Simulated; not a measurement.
# B2YIr3, PBE with spin-orbit coupling: a self-consistent calculation at fixed positions

Program: an electronic-structure code (development build), plane waves with its own PAW datasets. The cell matches entry 1510727 of the Crystallography Open Database, at 0.992 times its volume per atom.

## Input

Lengths are in Å, energies in eV and positions fractional. Keys for the starting density, mixing and convergence are left out.

```yaml
crystal:
  lattice:
    - [2.7088595, 4.68664609, 0.0]
    - [2.7088595, -4.68664609, 0.0]
    - [0.02049597, 0.0, -3.09078275]
  atoms:
    - { symbol: B, position: [0.332, 0.668, 0.0] }
    - { symbol: B, position: [0.668, 0.332, 0.0] }
    - { symbol: "Y", position: [0.0, 0.0, 0.0] }
    - { symbol: Ir, position: [0.5, 0.0, 0.5], spin: 1, spin_axis: [0.00663, 0.0, -0.99998] }
    - { symbol: Ir, position: [0.0, 0.5, 0.5], spin: -1, spin_axis: [0.00663, 0.0, -0.99998] }
    - { symbol: Ir, position: [0.5, 0.5, 0.5], spin: 1, spin_axis: [0.00663, 0.0, -0.99998] }
kpoints:
  mp_grid: { grid: [4, 4, 6], shift: [0.5, 0.5, 0.5] }
magnetization:
  noncollinear: true
  spin_orbit: true
scf:
  occupations: { method: cold, width: 0.0516 }
hamiltonian:
  pseudopotentials: { kind: paw_fr }
  xc: pbe
basis:
  ecutwfc: 420
```

## Result

- Free energy: -40066.6590 eV per cell, -6677.7765 eV per atom (its zero depends on the PAW datasets)
- Energy extrapolated to zero smearing: -40066.6596 eV per cell
- Valence electrons: 68
- k-points at the start of the run: 48
- Spin: spinor wavefunctions, with every site's spin moment under 0.01 μB

Electrons near each atom are the smooth valence density's integral over a sphere (radii in Å: B 1.15, Y 1.40, Ir 1.40). The spheres may overlap, only waves up to 11 Å⁻¹ are summed, and the values aren't ionic charges.

| Atom | Electrons |
|---|---|
| B 1 | 3.26 |
| B 2 | 3.26 |
| Y 3 | 8.97 |
| Ir 4 | 16.41 |
| Ir 5 | 16.41 |
| Ir 6 | 16.39 |

Long-wave Fourier components of the smooth valence density, as its integral over the cell times exp(-iG·r), in electrons:

| h k l | d, Å | Re | Im |
|---|---|---|---|
| 0 1 0 | 4.691 | -7.81 | 0.00 |
| 1 0 0 | 4.691 | -7.81 | 0.00 |
| 1 -1 0 | 4.687 | -7.90 | 0.00 |
| 0 0 1 | 3.091 | -22.4 | 0.00 |
| 1 1 0 | 2.709 | -2.23 | 0.00 |
| 1 -2 0 | 2.707 | -2.23 | 0.00 |
| 2 -1 0 | 2.707 | -2.23 | 0.00 |
| 0 1 1 | 2.588 | 11.7 | 0.00 |
| 1 0 1 | 2.588 | 11.7 | 0.00 |
| 1 -1 1 | 2.580 | 11.6 | 0.00 |
| 1 -1 -1 | 2.580 | 11.6 | 0.00 |
| 0 1 -1 | 2.574 | 11.6 | 0.00 |
| 1 0 -1 | 2.574 | 11.6 | 0.00 |
| 0 2 0 | 2.345 | 24.9 | 0.00 |

This state isn't known to be the ground state.
